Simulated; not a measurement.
# Rb2Lu2Cd2Te6, r2SCAN: a self-consistent calculation at fixed positions

Program: an electronic-structure code (development build), plane waves with its own PAW datasets. The cell is a known structure type with other elements put in, then strained and with its atoms displaced. It was generated, and needn't be a real material.

## Input

Lengths are in Å, energies in eV and positions fractional. Keys for the starting density, mixing and convergence are left out.

```yaml
crystal:
  lattice:
    - [4.360026, -0.014214, -0.108619]
    - [2.206945, -8.015264, 0.030253]
    - [0.285284, 0.117215, -11.349062]
  atoms:
    - { symbol: Rb, position: [0.736214, 0.518631, 0.260291] }
    - { symbol: Rb, position: [0.259779, 0.500416, 0.763335] }
    - { symbol: Lu, position: [0.006225, 0.032745, 0.496988] }
    - { symbol: Lu, position: [0.997739, 0.975147, 0.983606] }
    - { symbol: Cd, position: [0.472495, 0.056091, 0.246748] }
    - { symbol: Cd, position: [0.559158, 0.932226, 0.783512] }
    - { symbol: Te, position: [0.432189, 0.240566, 0.460049] }
    - { symbol: Te, position: [0.61865, 0.746841, 0.950465] }
    - { symbol: Te, position: [0.625437, 0.766629, 0.562118] }
    - { symbol: Te, position: [0.36271, 0.251924, 0.046572] }
    - { symbol: Te, position: [0.071359, 0.907273, 0.26494] }
    - { symbol: Te, position: [0.985483, 0.094186, 0.760904] }
kpoints:
  mp_grid: { grid: [4, 3, 2], shift: [0.0, 0.5, 0.5] }
magnetization:
  spin_polarized: false
scf:
  occupations: { method: fermi_dirac }
  lower_state_search: "off"
hamiltonian:
  pseudopotentials: { kind: paw }
  xc: r2scan
basis:
  ecutwfc: 500
```

## Result

- Free energy: -94559.4438 eV per cell, -7879.9536 eV per atom (its zero depends on the PAW datasets)
- Energy extrapolated to zero smearing: -94559.4435 eV per cell
- Valence electrons: 204
- k-points at the start of the run: 12
- Spin: not polarised

Electrons near each atom are the smooth valence density's integral over a sphere (radii in Å: Rb 1.40, Lu 1.40, Cd 1.40, Te 1.40). The spheres may overlap, only waves up to 11 Å⁻¹ are summed, and the values aren't ionic charges.

| Atom | Electrons |
|---|---|
| Rb 1 | 7.45 |
| Rb 2 | 7.45 |
| Lu 3 | 22.93 |
| Lu 4 | 22.91 |
| Cd 5 | 19.05 |
| Cd 6 | 19.19 |
| Te 7 | 14.35 |
| Te 8 | 14.42 |
| Te 9 | 14.21 |
| Te 10 | 14.20 |
| Te 11 | 14.49 |
| Te 12 | 14.47 |

Long-wave Fourier components of the smooth valence density, as its integral over the cell times exp(-iG·r), in electrons:

| h k l | d, Å | Re | Im |
|---|---|---|---|
| 0 0 1 | 11.336 | 4.27 | 3.92 |
| 0 1 0 | 8.007 | 91.2 | 0.89 |
| 0 1 -1 | 6.606 | 15.8 | 7.40 |
| 0 1 1 | 6.476 | -14.1 | 9.83 |
| 0 0 2 | 5.668 | 13.6 | 15.5 |
| 0 1 -2 | 4.673 | 7.11 | -16.1 |
| 0 1 2 | 4.581 | 0.40 | 6.85 |
| 1 1 0 | 4.211 | -1.89 | -1.59 |
| 1 0 0 | 4.195 | -4.76 | 1.03 |
| 1 0 1 | 4.005 | -13.9 | 1.13 |
| 1 1 1 | 4.004 | 3.73 | 3.09 |
| 0 2 0 | 4.003 | 32.6 | -0.72 |
| 1 1 -1 | 3.893 | -15.2 | 4.99 |
| 1 0 -1 | 3.867 | 11.4 | -5.07 |

This state isn't known to be the ground state.
